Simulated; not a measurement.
# BiKS2, PBE: a self-consistent calculation at fixed positions

Program: an electronic-structure code (development build), plane waves with its own PAW datasets. The cell is a known structure type with other elements put in, then strained and with its atoms displaced. It was generated, and needn't be a real material.

## Input

Lengths are in Å, energies in eV and positions fractional. Keys for the starting density, mixing and convergence are left out.

```yaml
crystal:
  lattice:
    - [4.242249, -0.017272, 0.017175]
    - [-2.136083, 3.696887, -0.034921]
    - [-2.095194, 1.183315, 7.662397]
  atoms:
    - { symbol: Bi, position: [0.471708, 0.485769, 0.503575] }
    - { symbol: K, position: [0.017743, 0.996886, 0.006015] }
    - { symbol: S, position: [0.238766, 0.743883, 0.729956] }
    - { symbol: S, position: [0.749614, 0.215452, 0.281041] }
kpoints:
  mp_grid: { grid: [5, 5, 3], shift: [0.5, 0.5, 0.5] }
magnetization:
  spin_polarized: false
scf:
  occupations: { method: gaussian, width: 0.0581 }
  lower_state_search: "off"
hamiltonian:
  pseudopotentials: { kind: paw }
  xc: pbe
basis:
  ecutwfc: 420
```

## Result

- Free energy: -15741.4889 eV per cell, -3935.3722 eV per atom (its zero depends on the PAW datasets)
- Energy extrapolated to zero smearing: -15741.4889 eV per cell
- Valence electrons: 36
- k-points at the start of the run: 38
- Spin: not polarised

Electrons near each atom are the smooth valence density's integral over a sphere (radii in Å: Bi 1.40, K 1.40, S 1.32). The spheres may overlap, only waves up to 11 Å⁻¹ are summed, and the values aren't ionic charges.

| Atom | Electrons |
|---|---|
| Bi 1 | 12.50 |
| K 2 | 7.84 |
| S 3 | 5.17 |
| S 4 | 5.18 |

Long-wave Fourier components of the smooth valence density, as the integral over the cell of the density times exp(-iG·r), in electrons:

| h k l | d, Å | Re | Im |
|---|---|---|---|
| 0 0 1 | 7.679 | -6.99 | 0.06 |
| 0 0 2 | 3.840 | 8.63 | -0.40 |
| 0 1 0 | 3.650 | -2.77 | -0.65 |
| 1 -1 -1 | 3.636 | -3.13 | -1.56 |
| 1 0 0 | 3.619 | -3.06 | -2.26 |
| 1 -1 0 | 3.529 | 8.07 | 0.66 |
| 0 1 1 | 3.498 | 8.08 | -0.12 |
| 1 0 -1 | 3.492 | 7.94 | 0.90 |
| 0 1 -1 | 3.126 | 18.8 | 2.10 |
| 1 0 1 | 3.091 | 18.6 | 0.47 |
| 1 -1 -2 | 3.087 | 18.6 | 0.64 |
| 1 -1 1 | 2.900 | -1.33 | -1.49 |
| 1 0 -2 | 2.868 | -1.07 | -1.68 |
| 0 1 2 | 2.859 | -1.50 | -0.54 |

This state isn't known to be the ground state.
